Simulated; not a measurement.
# F10Ga2Cu5Dy, PBE: a self-consistent calculation at fixed positions

Program: an electronic-structure code (development build), plane waves with its own PAW datasets. The cell is a stack of two films. It was generated, and needn't be a real material.

## Input

Lengths are in Å, energies in eV and positions fractional. Keys for the starting density, mixing and convergence are left out.

```yaml
crystal:
  lattice:
    - [5.262103, -0.026575, 0.03365]
    - [2.608036, 4.517993, 0.049813]
    - [0.072235, 0.081768, 11.573852]
  atoms:
    - { symbol: F, position: [0.439786, 0.24126, 0.544809] }
    - { symbol: F, position: [0.762322, 0.523531, 0.212555] }
    - { symbol: F, position: [0.459489, 0.240057, 0.236827] }
    - { symbol: F, position: [0.773714, 0.591147, 0.56005] }
    - { symbol: F, position: [0.241289, 0.048255, 0.069718] }
    - { symbol: F, position: [0.952103, 0.241825, 0.390574] }
    - { symbol: F, position: [0.795944, 0.068989, 0.080809] }
    - { symbol: F, position: [0.916916, 0.76312, 0.382002] }
    - { symbol: F, position: [0.295231, 0.546887, 0.073135] }
    - { symbol: F, position: [0.474441, 0.725474, 0.395277] }
    - { symbol: Ga, position: [0.424619, 0.249727, 0.068394] }
    - { symbol: Ga, position: [0.770214, 0.580295, 0.394745] }
    - { symbol: Cu, position: [0.900942, 0.042697, 0.70646] }
    - { symbol: Cu, position: [0.466964, 0.970863, 0.717058] }
    - { symbol: Cu, position: [0.101645, 0.181518, 0.882783] }
    - { symbol: Cu, position: [0.953163, 0.496272, 0.724036] }
    - { symbol: Dy, position: [0.396517, 0.560659, 0.835781] }
    - { symbol: Cu, position: [0.72142, 0.856266, 0.931713] }
kpoints:
  mp_grid: { grid: [4, 4, 2], shift: [0.5, 0.0, 0.5] }
magnetization:
  spin_polarized: false
scf:
  occupations: { method: fermi_dirac }
  lower_state_search: "off"
hamiltonian:
  pseudopotentials: { kind: paw }
  xc: pbe
basis:
  ecutwfc: 420
```

## Result

- Free energy: -59355.4085 eV per cell, -3297.5227 eV per atom (its zero depends on the PAW datasets)
- Energy extrapolated to zero smearing: -59354.8167 eV per cell
- Valence electrons: 211
- k-points at the start of the run: 16
- Spin: not polarised

Electrons near each atom are the smooth valence density's integral over a sphere (radii in Å: F 0.96, Ga 1.40, Cu 1.40, Dy 1.40). The spheres may overlap, only waves up to 11 Å⁻¹ are summed, and the values aren't ionic charges.

| Atom | Electrons |
|---|---|
| F 1 | 6.48 |
| F 2 | 6.51 |
| F 3 | 6.56 |
| F 4 | 6.68 |
| F 5 | 6.70 |
| F 6 | 6.85 |
| F 7 | 6.73 |
| F 8 | 6.90 |
| F 9 | 7.22 |
| F 10 | 7.21 |
| Ga 11 | 16.56 |
| Ga 12 | 18.71 |
| Cu 13 | 18.26 |
| Cu 14 | 18.35 |
| Cu 15 | 18.43 |
| Cu 16 | 18.50 |
| Dy 17 | 17.90 |
| Cu 18 | 18.21 |

Long-wave Fourier components of the smooth valence density, as its integral over the cell times exp(-iG·r), in electrons:

| h k l | d, Å | Re | Im |
|---|---|---|---|
| 0 0 1 | 11.572 | 21.6 | 46.0 |
| 0 0 2 | 5.786 | -19.3 | 18.1 |
| 1 0 0 | 4.571 | -2.02 | 19.9 |
| 0 1 0 | 4.531 | 4.10 | -8.24 |
| 1 1 0 | 4.530 | -32.4 | -10.7 |
| 1 0 1 | 4.256 | -5.87 | -10.0 |
| 1 0 -1 | 4.245 | -15.1 | -36.3 |
| 1 1 1 | 4.245 | 10.8 | 11.0 |
| 0 1 1 | 4.240 | 15.7 | 4.58 |
| 0 1 -1 | 4.198 | 19.3 | -31.7 |
| 1 1 -1 | 4.192 | -3.48 | 26.9 |
| 0 0 3 | 3.857 | 14.6 | -41.1 |
| 1 1 2 | 3.599 | 22.8 | 11.8 |
| 1 0 2 | 3.593 | -15.7 | 8.92 |

This state isn't known to be the ground state.
